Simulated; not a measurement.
# TiAu, a composed functional: a self-consistent calculation at fixed positions

Program: an electronic-structure code (development build), plane waves with its own PAW datasets. The system is an isolated atom, molecule or cluster in a periodic box.

## Input

Lengths are in Å, energies in eV and positions fractional. Keys for the starting density, mixing and convergence are left out.

```yaml
crystal:
  lattice:
    - [13.158809, 0.0, 0.0]
    - [0.0, 10.137876, 0.0]
    - [0.0, 0.0, 13.275521]
  atoms:
    - { symbol: Ti, position: [0.390126945, 0.508844438, 0.611454871], spin: 2.0 }
    - { symbol: Au, position: [0.609873055, 0.491155562, 0.388545129], spin: 1.0 }
kpoints:
  mp_grid: { grid: [1, 1, 1], shift: [0, 0, 0] }
magnetization:
  spin_polarized: true
scf:
  occupations: { method: cold, width: 0.0127 }
hamiltonian:
  pseudopotentials: { kind: paw }
  xc: { exchange: pbesol, correlation: pbesol, exx: { coeff: 0.177 } }
basis:
  ecutwfc: 420
```

## Result

- Free energy: -15506.2568 eV per cell, -7753.1284 eV per atom (its zero depends on the PAW datasets)
- Valence electrons: 31
- k-points at the start of the run: 1
- Spin: collinear
- Total spin moment of the cell: about 3.0 μB

Electrons near each atom are the smooth valence density's integral over a sphere (radii in Å: Ti 1.40, Au 1.40). The spheres may overlap, only waves up to 11 Å⁻¹ are summed, and the values aren't ionic charges. The spin moments are the program's own, from other spheres that don't overlap.

| Atom | Electrons | Spin moment, μB |
|---|---|---|
| Ti 1 | 10.46 | 2.95 |
| Au 2 | 17.64 | -0.33 |

Long-wave Fourier components of the smooth valence density, as its integral over the cell times exp(-iG·r), in electrons:

| h k l | d, Å | Re | Im |
|---|---|---|---|
| 0 0 1 | 13.275 | -23.1 | -4.84 |
| 1 0 0 | 13.159 | -23.2 | 4.78 |
| 0 1 0 | 10.138 | -29.4 | -0.41 |
| 1 0 1 | 9.346 | 29.2 | 0.07 |
| 1 0 -1 | 9.346 | 5.38 | -7.19 |
| 0 1 1 | 8.057 | 20.9 | 4.92 |
| 0 1 -1 | 8.057 | 22.9 | -4.31 |
| 1 1 0 | 8.031 | 23.1 | -4.25 |
| 1 -1 0 | 8.031 | 21.1 | -4.86 |
| 1 1 1 | 6.871 | -27.7 | -0.46 |
| 1 1 -1 | 6.871 | -6.63 | 6.77 |
| 1 -1 1 | 6.871 | -27.8 | 0.32 |
| 1 -1 -1 | 6.871 | -3.59 | 6.92 |
| 0 0 2 | 6.638 | 4.81 | 6.81 |

This state isn't known to be the ground state.
